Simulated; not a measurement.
# Ni3Se2Pb2, r2SCANh: a self-consistent calculation at fixed positions

Program: an electronic-structure code (development build), plane waves with its own PAW datasets. The cell is strained, with displaced atoms. It was generated, and needn't be a real material.

## Input

Lengths are in Å, energies in eV and positions fractional. Keys for the starting density, mixing and convergence are left out.

```yaml
crystal:
  lattice:
    - [3.059484, 4.856505, 0.000155]
    - [-2.916944, 4.774209, 0.018514]
    - [-0.063079, -3.2011, 4.60963]
  atoms:
    - { symbol: Ni, position: [0.997237, 0.005347, 0.506577] }
    - { symbol: Ni, position: [0.498561, 0.997407, 0.49628] }
    - { symbol: Ni, position: [0.00023, 0.49332, 0.497934] }
    - { symbol: Se, position: [0.280101, 0.275136, 0.84727] }
    - { symbol: Se, position: [0.719505, 0.728342, 0.159321] }
    - { symbol: Pb, position: [0.504199, 0.510314, 0.504457] }
    - { symbol: Pb, position: [0.997183, 0.993783, 0.994435] }
kpoints:
  mp_grid: { grid: [2, 2, 2], shift: [0, 0, 0] }
magnetization:
  spin_polarized: false
scf:
  occupations: { method: methfessel_paxton, width: 0.0244 }
hamiltonian:
  pseudopotentials: { kind: paw }
  xc: r2scanh
basis:
  ecutwfc: 500
```

## Result

The hybrid ran on the mesh above. Its free energy and density were then corrected to a 4×4×4 mesh, by adding the change that an r2SCAN run showed between the two meshes.

- Free energy: -52329.2510 eV per cell, -7475.6073 eV per atom (its zero depends on the PAW datasets)
- Valence electrons: 114
- k-points at the start of the run: 8
- Spin: not polarised

Electrons near each atom are the smooth valence density's integral over a sphere (radii in Å: Ni 1.38, Se 1.40, Pb 1.40). The spheres may overlap, only waves up to 11 Å⁻¹ are summed, and the values aren't ionic charges.

| Atom | Electrons |
|---|---|
| Ni 1 | 17.87 |
| Ni 2 | 17.69 |
| Ni 3 | 17.72 |
| Se 4 | 15.25 |
| Se 5 | 15.26 |
| Pb 6 | 11.98 |
| Pb 7 | 11.92 |

Long-wave Fourier components of the smooth valence density, as its integral over the cell times exp(-iG·r), in electrons:

| h k l | d, Å | Re | Im |
|---|---|---|---|
| 1 0 0 | 4.816 | 10.9 | 0.57 |
| 0 1 0 | 4.725 | 12.0 | 0.18 |
| 0 0 1 | 4.616 | -32.7 | 0.43 |
| 1 1 -1 | 4.541 | 9.18 | 0.87 |
| 1 0 -1 | 4.135 | -19.7 | -1.58 |
| 0 1 -1 | 4.046 | -19.1 | -0.11 |
| 1 1 0 | 3.960 | -20.1 | -1.35 |
| 1 -1 0 | 2.987 | 22.8 | 1.78 |
| 1 0 1 | 2.867 | 15.8 | 0.28 |
| 2 1 -1 | 2.861 | 21.8 | -0.43 |
| 0 1 1 | 2.859 | 16.4 | 0.56 |
| 1 1 -2 | 2.805 | 14.4 | 1.06 |
| 1 2 -1 | 2.794 | 21.1 | -1.02 |
| 2 0 -1 | 2.530 | -41.3 | -0.64 |

This state isn't known to be the ground state.
